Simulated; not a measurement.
# Ni5Dy, r2SCAN: a self-consistent calculation at fixed positions

Program: an electronic-structure code (development build), plane waves with its own PAW datasets. The cell is a slab in vacuum. It was generated, and needn't be a real material.

## Input

Lengths are in Å, energies in eV and positions fractional. Keys for the starting density, mixing and convergence are left out.

```yaml
crystal:
  lattice:
    - [5.001609, 0.0, 0.0]
    - [-2.315015, 4.217617, 0.0]
    - [0.0, 0.0, 19.18398911]
  atoms:
    - { symbol: Ni, position: [0.479595, 0.984074, 0.44307782], spin: 2.0 }
    - { symbol: Ni, position: [0.465944, 0.47597, 0.44423545], spin: 2.0 }
    - { symbol: Ni, position: [0.983902, 0.45316, 0.44478496], spin: 2.0 }
    - { symbol: Dy, position: [0.943138, 0.956807, 0.5542482], spin: 5.0 }
    - { symbol: Ni, position: [0.264417, 0.628742, 0.55692218], spin: 2.0 }
    - { symbol: Ni, position: [0.618202, 0.306207, 0.55518502], spin: 2.0 }
kpoints:
  mp_grid: { grid: [4, 4, 1], shift: [0.0, 0.0, 0.0] }
magnetization:
  spin_polarized: true
scf:
  occupations: { method: fermi_dirac, width: 0.0532 }
hamiltonian:
  pseudopotentials: { kind: paw }
  xc: r2scan
efield:
  axis: 3
  dipole_correction: true
  amplitude: -0.035
basis:
  ecutwfc: 500
```

## Result

- Free energy: -39839.7327 eV per cell, -6639.9555 eV per atom (its zero depends on the PAW datasets)
- Energy extrapolated to zero smearing: -39839.7047 eV per cell
- Valence electrons: 110
- k-points at the start of the run: 10
- Spin: collinear
- Total spin moment of the cell: about 8.1 μB

Electrons near each atom are the smooth valence density's integral over a sphere (radii in Å: Ni 1.38, Dy 1.40). The spheres may overlap, only waves up to 11 Å⁻¹ are summed, and the values aren't ionic charges. The spin moments are the program's own, from other spheres that don't overlap.

| Atom | Electrons | Spin moment, μB |
|---|---|---|
| Ni 1 | 17.46 | 0.83 |
| Ni 2 | 17.49 | 0.82 |
| Ni 3 | 17.44 | 0.85 |
| Dy 4 | 17.72 | 4.75 |
| Ni 5 | 17.45 | 0.52 |
| Ni 6 | 17.45 | 0.49 |

Long-wave Fourier components of the smooth valence density, as its integral over the cell times exp(-iG·r), in electrons:

| h k l | d, Å | Re | Im |
|---|---|---|---|
| 0 0 1 | 19.184 | -102 | 0.43 |
| 0 0 2 | 9.592 | 81.1 | -0.62 |
| 0 0 3 | 6.395 | -50.6 | 0.50 |
| 0 0 4 | 4.796 | 16.5 | -0.19 |
| 1 0 0 | 4.385 | -13.7 | -3.35 |
| 1 0 1 | 4.274 | 11.5 | 8.72 |
| 1 0 -1 | 4.274 | 13.9 | -2.61 |
| 1 -1 0 | 4.218 | -16.2 | 2.14 |
| 0 1 0 | 4.218 | -16.2 | -4.52 |
| 1 -1 1 | 4.120 | 16.6 | 2.63 |
| 1 -1 -1 | 4.120 | 13.5 | -6.54 |
| 0 1 1 | 4.119 | 13.0 | 8.32 |
| 0 1 -1 | 4.119 | 17.2 | 0.22 |
| 1 0 2 | 3.988 | -7.70 | -12.6 |

This state isn't known to be the ground state. An open f shell has many self-consistent states, and a run often ends in a higher one.
